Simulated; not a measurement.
# Al4Ir4Ce4, PBE: a self-consistent calculation at fixed positions

Program: an electronic-structure code (development build), plane waves with its own PAW datasets. The cell is a known structure type with other elements put in, then strained and with its atoms displaced. It was generated, and needn't be a real material.

## Input

Lengths are in Å, energies in eV and positions fractional. Keys for the starting density, mixing and convergence are left out.

```yaml
crystal:
  lattice:
    - [7.302307, -0.020586, 0.002741]
    - [-0.012774, 4.532665, -0.046593]
    - [0.00296, -0.081076, 7.753489]
  atoms:
    - { symbol: Al, position: [0.173439, 0.295299, 0.067667] }
    - { symbol: Al, position: [0.353849, 0.767563, 0.557122] }
    - { symbol: Al, position: [0.615904, 0.220922, 0.395271] }
    - { symbol: Al, position: [0.826935, 0.797774, 0.954971] }
    - { symbol: Ir, position: [0.29113, 0.227742, 0.384165] }
    - { symbol: Ir, position: [0.228425, 0.756273, 0.914071] }
    - { symbol: Ir, position: [0.781059, 0.274928, 0.101768] }
    - { symbol: Ir, position: [0.71045, 0.72974, 0.603546] }
    - { symbol: Ce, position: [0.053132, 0.271805, 0.671869] }
    - { symbol: Ce, position: [0.490744, 0.763175, 0.158263] }
    - { symbol: Ce, position: [0.537124, 0.244318, 0.801837] }
    - { symbol: Ce, position: [0.967273, 0.765149, 0.308905] }
kpoints:
  mp_grid: { grid: [3, 4, 3], shift: [0.0, 0.5, 0.5] }
magnetization:
  spin_polarized: false
scf:
  occupations: { method: fermi_dirac }
  lower_state_search: "off"
hamiltonian:
  pseudopotentials: { kind: paw }
  xc: pbe
basis:
  ecutwfc: 420
```

## Result

- Free energy: -76202.1753 eV per cell, -6350.1813 eV per atom (its zero depends on the PAW datasets)
- Energy extrapolated to zero smearing: -76201.7972 eV per cell
- Valence electrons: 128
- k-points at the start of the run: 18
- Spin: not polarised

Electrons near each atom are the smooth valence density's integral over a sphere (radii in Å: Al 1.40, Ir 1.40, Ce 1.40). The spheres may overlap, only waves up to 11 Å⁻¹ are summed, and the values aren't ionic charges.

| Atom | Electrons |
|---|---|
| Al 1 | 2.26 |
| Al 2 | 2.19 |
| Al 3 | 2.34 |
| Al 4 | 2.28 |
| Ir 5 | 16.09 |
| Ir 6 | 15.98 |
| Ir 7 | 16.05 |
| Ir 8 | 15.89 |
| Ce 9 | 9.33 |
| Ce 10 | 9.49 |
| Ce 11 | 9.38 |
| Ce 12 | 9.36 |

Long-wave Fourier components of the smooth valence density, as the integral over the cell of the density times exp(-iG·r), in electrons:

| h k l | d, Å | Re | Im |
|---|---|---|---|
| 0 0 1 | 7.752 | 2.54 | -2.60 |
| 1 0 0 | 7.302 | -4.18 | 0.08 |
| 1 0 1 | 5.317 | -1.04 | -1.51 |
| 1 0 -1 | 5.314 | -1.04 | 1.38 |
| 0 1 0 | 4.532 | -0.33 | 0.27 |
| 0 1 -1 | 3.948 | 6.47 | 4.50 |
| 0 1 1 | 3.877 | -8.27 | 0.06 |
| 0 0 2 | 3.876 | 0.52 | -3.57 |
| 1 -1 0 | 3.860 | -0.23 | -4.12 |
| 1 1 0 | 3.841 | -2.93 | -4.75 |
| 2 0 0 | 3.651 | -22.6 | -1.87 |
| 1 -1 1 | 3.481 | -37.8 | 1.68 |
| 1 1 -1 | 3.466 | 33.9 | -0.59 |
| 1 -1 -1 | 3.431 | -31.9 | 2.28 |

This state isn't known to be the ground state. Spin polarisation was switched off, and a magnetic state may lie much lower.
